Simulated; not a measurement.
# F12Sb2MnW, a composed functional +U: a self-consistent calculation at fixed positions

Program: an electronic-structure code (development build), plane waves with its own PAW datasets. The cell is a crystal's, with a point defect. It was generated, and needn't be a real material.

## Input

Lengths are in Å, energies in eV and positions fractional. Keys for the starting density, mixing and convergence are left out.

```yaml
crystal:
  lattice:
    - [5.224157, -0.005587, 0.019477]
    - [2.578797, 5.002475, 0.003364]
    - [0.158882, 2.729224, 8.588127]
  atoms:
    - { symbol: F, position: [0.951603, 0.235337, 0.567968] }
    - { symbol: F, position: [0.047254, 0.757005, 0.434486] }
    - { symbol: F, position: [0.968935, 0.245302, 0.864116] }
    - { symbol: F, position: [0.027859, 0.763121, 0.133813] }
    - { symbol: Sb, position: [0.230361, 0.000416, 0.759967] }
    - { symbol: Sb, position: [0.769616, 0.008776, 0.242801] }
    - { symbol: F, position: [0.516642, 0.765817, 0.940649] }
    - { symbol: F, position: [0.488978, 0.22643, 0.068998] }
    - { symbol: Mn, position: [0.501438, 0.499401, 0.500526] }
    - { symbol: F, position: [0.479092, 0.77181, 0.629408] }
    - { symbol: F, position: [0.527499, 0.223848, 0.366512] }
    - { symbol: F, position: [0.040593, 0.773123, 0.785495] }
    - { symbol: F, position: [0.936652, 0.238893, 0.20997] }
    - { symbol: F, position: [0.405168, 0.230352, 0.690795] }
    - { symbol: F, position: [0.593608, 0.763139, 0.304683] }
    - { symbol: W, position: [0.307694, 0.906198, 0.114329] }
kpoints:
  mp_grid: { grid: [4, 4, 2], shift: [0.0, 0.0, 0.5] }
magnetization:
  spin_polarized: false
scf:
  occupations: { method: methfessel_paxton, width: 0.0696 }
  lower_state_search: "off"
hamiltonian:
  pseudopotentials: { kind: paw }
  xc: { exchange: r2scan, correlation: pbesol }
  hubbard:
    projectors: all-electron-ortho-atomic
    sites: [{ species: Mn, l: d, u: 3.85, j: 0.54 }]
basis:
  ecutwfc: 500
```

## Result

- Free energy: -37058.8931 eV per cell, -2316.1808 eV per atom (its zero depends on the PAW datasets)
- Energy extrapolated to zero smearing: -37058.8939 eV per cell
- Valence electrons: 143
- k-points at the start of the run: 16
- Spin: not polarised

Electrons near each atom are the smooth valence density's integral over a sphere (radii in Å: F 0.96, Sb 1.40, Mn 1.40, W 1.40). The spheres may overlap, only waves up to 11 Å⁻¹ are summed, and the values aren't ionic charges.

| Atom | Electrons |
|---|---|
| F 1 | 6.78 |
| F 2 | 6.77 |
| F 3 | 6.77 |
| F 4 | 6.87 |
| Sb 5 | 14.02 |
| Sb 6 | 14.42 |
| F 7 | 6.83 |
| F 8 | 6.81 |
| Mn 9 | 14.22 |
| F 10 | 6.77 |
| F 11 | 6.81 |
| F 12 | 6.75 |
| F 13 | 6.84 |
| F 14 | 6.81 |
| F 15 | 6.87 |
| W 16 | 12.67 |

Eigenvalues of the Hubbard occupation matrices (for one spin):

- Mn 9 3d: 0.04 0.05 0.85 0.96 0.99

Long-wave Fourier components of the smooth valence density, as its integral over the cell times exp(-iG·r), in electrons:

| h k l | d, Å | Re | Im |
|---|---|---|---|
| 0 0 1 | 8.591 | -4.99 | -8.54 |
| 0 1 1 | 4.837 | 23.4 | -1.17 |
| 0 1 0 | 4.772 | 26.5 | 5.16 |
| 1 0 0 | 4.610 | -12.4 | -8.01 |
| 1 1 0 | 4.553 | 20.3 | -9.84 |
| 1 1 1 | 4.330 | 11.9 | -10.2 |
| 0 0 2 | 4.295 | -14.0 | -10.7 |
| 1 0 -1 | 4.290 | -13.2 | -9.94 |
| 1 0 1 | 3.867 | 32.4 | -3.23 |
| 0 1 2 | 3.816 | -33.6 | -5.88 |
| 1 1 -1 | 3.774 | -32.1 | -4.69 |
| 0 1 -1 | 3.722 | 15.2 | 8.53 |
| 1 1 2 | 3.419 | 5.13 | -3.76 |
| 1 0 -2 | 3.358 | -7.26 | -5.12 |

This state isn't known to be the ground state.
